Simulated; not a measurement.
# KP3Ta, B3LYP: a self-consistent calculation at fixed positions

Program: an electronic-structure code (development build), plane waves with its own PAW datasets. The cell is a known structure type with other elements put in, then strained and with its atoms displaced. It was generated, and needn't be a real material.

## Input

Lengths are in Å, energies in eV and positions fractional. Keys for the starting density, mixing and convergence are left out.

```yaml
crystal:
  lattice:
    - [4.567992, -0.007941, -0.049503]
    - [-0.007941, 4.566312, -0.022219]
    - [-0.049503, -0.022219, 4.643299]
  atoms:
    - { symbol: K, position: [0.519438, 0.533327, 0.52329] }
    - { symbol: P, position: [0.500284, 0.948764, 0.980947] }
    - { symbol: P, position: [0.028561, 0.505635, 0.984942] }
    - { symbol: P, position: [0.026598, 0.969549, 0.477696] }
    - { symbol: Ta, position: [0.998894, 0.008671, 0.021137] }
kpoints:
  mp_grid: { grid: [2, 2, 2], shift: [0, 0, 0] }
magnetization:
  spin_polarized: false
scf:
  occupations: { method: fermi_dirac, width: 0.0712 }
hamiltonian:
  pseudopotentials: { kind: paw }
  xc: b3lyp
basis:
  ecutwfc: 420
```

## Result

The hybrid ran on the mesh above. Its free energy and density were then corrected to a 4×4×4 mesh, by adding the change that a BLYP run showed between the two meshes.

- Free energy: -13767.1923 eV per cell, -2753.4385 eV per atom (its zero depends on the PAW datasets)
- Valence electrons: 37
- k-points at the start of the run: 8
- Spin: not polarised

Electrons near each atom are the smooth valence density's integral over a sphere (radii in Å: K 1.40, P 1.39, Ta 1.40). The spheres may overlap, only waves up to 11 Å⁻¹ are summed, and the values aren't ionic charges.

| Atom | Electrons |
|---|---|
| K 1 | 7.95 |
| P 2 | 4.75 |
| P 3 | 4.79 |
| P 4 | 4.84 |
| Ta 5 | 12.11 |

Long-wave Fourier components of the smooth valence density, as its integral over the cell times exp(-iG·r), in electrons:

| h k l | d, Å | Re | Im |
|---|---|---|---|
| 0 0 1 | 4.642 | 6.11 | -0.09 |
| 1 0 0 | 4.567 | 6.00 | -0.19 |
| 0 1 0 | 4.566 | 5.90 | 2.56 |
| 1 0 -1 | 3.291 | 10.6 | 1.53 |
| 0 1 -1 | 3.271 | 10.5 | 0.86 |
| 0 1 1 | 3.240 | 9.94 | -3.22 |
| 1 -1 0 | 3.235 | 10.5 | 1.15 |
| 1 1 0 | 3.223 | 10.3 | -2.23 |
| 1 0 1 | 3.221 | 10.2 | -2.73 |
| 1 1 -1 | 2.675 | -2.69 | 1.69 |
| 1 -1 -1 | 2.665 | -2.43 | 1.61 |
| 1 -1 1 | 2.644 | -2.67 | 0.38 |
| 1 1 1 | 2.621 | -2.12 | 0.39 |
| 0 0 2 | 2.321 | 10.3 | -1.58 |

This state isn't known to be the ground state.
